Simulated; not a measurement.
# Co4O4, r2SCAN: a self-consistent calculation at fixed positions

Program: an electronic-structure code (development build), plane waves with its own PAW datasets. The cell is strained, with displaced atoms. It was generated, and needn't be a real material.

## Input

Lengths are in Å, energies in eV and positions fractional. Keys for the starting density, mixing and convergence are left out.

```yaml
crystal:
  lattice:
    - [1.707054, 2.93339, -2.416675]
    - [4.984621, -2.897392, 0.003919]
    - [-0.792394, -1.424961, -2.350366]
  atoms:
    - { symbol: Co, position: [0.009356, 0.993545, 0.980869] }
    - { symbol: Co, position: [0.987831, 0.499111, 0.980988] }
    - { symbol: Co, position: [0.508335, 0.766739, 0.5146] }
    - { symbol: Co, position: [0.505449, 0.260383, 0.451798] }
    - { symbol: O, position: [0.994227, 0.241089, 0.485025] }
    - { symbol: O, position: [0.993463, 0.744346, 0.497637] }
    - { symbol: O, position: [0.484818, 0.491716, 0.046791] }
    - { symbol: O, position: [0.449805, 0.986835, 0.007584] }
kpoints:
  mp_grid: { grid: [4, 3, 6], shift: [0.5, 0.0, 0.5] }
magnetization:
  spin_polarized: false
scf:
  occupations: { method: fermi_dirac, width: 0.1234 }
  lower_state_search: "off"
hamiltonian:
  pseudopotentials: { kind: paw }
  xc: r2scan
basis:
  ecutwfc: 500
```

## Result

- Free energy: -22794.0345 eV per cell, -2849.2543 eV per atom (its zero depends on the PAW datasets)
- Energy extrapolated to zero smearing: -22793.8133 eV per cell
- Valence electrons: 92
- k-points at the start of the run: 36
- Spin: not polarised

Electrons near each atom are the smooth valence density's integral over a sphere (radii in Å: Co 1.39, O 0.95). The spheres may overlap, only waves up to 11 Å⁻¹ are summed, and the values aren't ionic charges.

| Atom | Electrons |
|---|---|
| Co 1 | 17.25 |
| Co 2 | 16.98 |
| Co 3 | 17.11 |
| Co 4 | 17.24 |
| O 5 | 5.75 |
| O 6 | 5.76 |
| O 7 | 5.79 |
| O 8 | 5.80 |

Long-wave Fourier components of the smooth valence density, as its integral over the cell times exp(-iG·r), in electrons:

| h k l | d, Å | Re | Im |
|---|---|---|---|
| 0 1 0 | 5.765 | 0.69 | 0.66 |
| 1 0 0 | 4.166 | 0.25 | -0.21 |
| 1 -1 0 | 3.377 | -0.08 | -3.16 |
| 1 1 0 | 3.377 | -0.33 | -2.37 |
| 0 2 0 | 2.883 | 0.27 | 5.72 |
| 0 0 1 | 2.860 | 0.25 | -1.55 |
| 0 1 1 | 2.573 | -5.35 | 1.33 |
| 0 1 -1 | 2.552 | 4.44 | -1.21 |
| 1 0 1 | 2.372 | 28.7 | 3.23 |
| 1 -2 0 | 2.371 | 29.0 | 1.86 |
| 1 2 0 | 2.370 | 29.2 | -6.93 |
| 1 0 -1 | 2.345 | 28.7 | -8.23 |
| 1 1 1 | 2.200 | 4.70 | -2.86 |
| 1 -1 1 | 2.187 | -3.50 | -3.80 |

This state isn't known to be the ground state.
